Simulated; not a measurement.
# Cd2Sb2Ca, a composed functional: a self-consistent calculation at fixed positions

Program: an electronic-structure code (development build), plane waves with its own PAW datasets. The cell is strained, with displaced atoms. It was generated, and needn't be a real material.

## Input

Lengths are in Å, energies in eV and positions fractional. Keys for the starting density, mixing and convergence are left out.

```yaml
crystal:
  lattice:
    - [2.35892, 4.077773, -0.000471]
    - [-2.371741, 4.085175, 0.011195]
    - [-0.019063, 0.010117, 7.720874]
  atoms:
    - { symbol: Cd, position: [0.363032, 0.325574, 0.623169] }
    - { symbol: Cd, position: [0.680027, 0.656882, 0.375343] }
    - { symbol: Sb, position: [0.326858, 0.275133, 0.24311] }
    - { symbol: Sb, position: [0.6704, 0.661279, 0.782498] }
    - { symbol: Ca, position: [0.031264, 0.004329, 0.991261] }
kpoints:
  mp_grid: { grid: [5, 5, 3], shift: [0.5, 0.0, 0.0] }
magnetization:
  spin_polarized: false
scf:
  occupations: { method: fermi_dirac }
  lower_state_search: "off"
hamiltonian:
  pseudopotentials: { kind: paw }
  xc: { exchange: r2scan, correlation: pbe }
basis:
  ecutwfc: 500
```

## Result

- Free energy: -31357.5846 eV per cell, -6271.5169 eV per atom (its zero depends on the PAW datasets)
- Energy extrapolated to zero smearing: -31357.5845 eV per cell
- Valence electrons: 80
- k-points at the start of the run: 38
- Spin: not polarised

Electrons near each atom are the smooth valence density's integral over a sphere (radii in Å: Cd 1.40, Sb 1.40, Ca 1.40). The spheres may overlap, only waves up to 11 Å⁻¹ are summed, and the values aren't ionic charges.

| Atom | Electrons |
|---|---|
| Cd 1 | 18.62 |
| Cd 2 | 18.66 |
| Sb 3 | 13.22 |
| Sb 4 | 13.20 |
| Ca 5 | 8.36 |

Long-wave Fourier components of the smooth valence density, as its integral over the cell times exp(-iG·r), in electrons:

| h k l | d, Å | Re | Im |
|---|---|---|---|
| 0 0 1 | 7.721 | -14.3 | 0.10 |
| 0 1 0 | 4.098 | -16.8 | -2.64 |
| 1 0 0 | 4.087 | -20.8 | 0.87 |
| 1 1 0 | 4.081 | -21.8 | -3.48 |
| 0 0 2 | 3.860 | -13.5 | 4.09 |
| 0 1 1 | 3.628 | 15.4 | -0.49 |
| 1 0 -1 | 3.617 | 16.8 | 0.74 |
| 1 1 1 | 3.612 | 10.5 | 1.33 |
| 0 1 -1 | 3.612 | 16.4 | 4.12 |
| 1 0 1 | 3.608 | 16.2 | -3.34 |
| 1 1 -1 | 3.604 | 18.1 | -9.02 |
| 0 1 2 | 2.818 | -15.3 | -0.93 |
| 1 0 -2 | 2.811 | 37.3 | -2.78 |
| 1 1 2 | 2.808 | 41.7 | -1.54 |

This state isn't known to be the ground state.
